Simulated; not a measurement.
# Th2H4, PBE: a self-consistent calculation at fixed positions

Program: an electronic-structure code (development build), plane waves with its own PAW datasets. The cell is strained, with displaced atoms. It was generated, and needn't be a real material.

## Input

Lengths are in Å, energies in eV and positions fractional. Keys for the starting density, mixing and convergence are left out.

```yaml
crystal:
  lattice:
    - [-4.079344, 0.033951, 5.037741]
    - [2.041677, -2.003696, 2.506668]
    - [2.054383, 2.06306, 2.544699]
  atoms:
    - { symbol: Th, position: [0.991527, 0.981793, 0.015723] }
    - { symbol: Th, position: [0.507255, 0.502616, 0.510015] }
    - { symbol: H, position: [0.108898, 0.637688, 0.631243] }
    - { symbol: H, position: [0.619444, 0.146063, 0.142816] }
    - { symbol: H, position: [0.371303, 0.896578, 0.907435] }
    - { symbol: H, position: [0.885512, 0.369609, 0.34745] }
kpoints:
  mp_grid: { grid: [3, 5, 5], shift: [0.5, 0.0, 0.0] }
magnetization:
  spin_polarized: false
scf:
  occupations: { method: fermi_dirac }
  lower_state_search: "off"
hamiltonian:
  pseudopotentials: { kind: paw }
  xc: pbe
basis:
  ecutwfc: 420
```

## Result

- Free energy: -26533.5969 eV per cell, -4422.2661 eV per atom (its zero depends on the PAW datasets)
- Energy extrapolated to zero smearing: -26533.5572 eV per cell
- Valence electrons: 28
- k-points at the start of the run: 38
- Spin: not polarised

Electrons near each atom are the smooth valence density's integral over a sphere (radii in Å: Th 1.40, H 0.66). The spheres may overlap, only waves up to 11 Å⁻¹ are summed, and the values aren't ionic charges.

| Atom | Electrons |
|---|---|
| Th 1 | 8.53 |
| Th 2 | 8.51 |
| H 3 | 0.68 |
| H 4 | 0.69 |
| H 5 | 0.68 |
| H 6 | 0.70 |

Long-wave Fourier components of the smooth valence density, as its integral over the cell times exp(-iG·r), in electrons:

| h k l | d, Å | Re | Im |
|---|---|---|---|
| 1 0 0 | 6.341 | 0.10 | 0.89 |
| 0 0 1 | 3.452 | 0.16 | -0.44 |
| 0 1 0 | 3.401 | 0.04 | 0.51 |
| 1 0 1 | 3.195 | 8.35 | -0.64 |
| 0 1 1 | 3.181 | 8.16 | -0.29 |
| 2 0 0 | 3.171 | 8.52 | 0.07 |
| 1 1 0 | 3.137 | 7.97 | 0.43 |
| 1 1 1 | 3.113 | -0.15 | 0.45 |
| 1 0 -1 | 2.892 | 4.31 | 0.41 |
| 1 -1 0 | 2.874 | 4.24 | -0.61 |
| 1 -1 -1 | 2.633 | -0.25 | -0.31 |
| 2 1 1 | 2.522 | 2.64 | 0.07 |
| 2 0 1 | 2.486 | 0.04 | 0.57 |
| 2 1 0 | 2.451 | -0.13 | 0.81 |

This state isn't known to be the ground state.
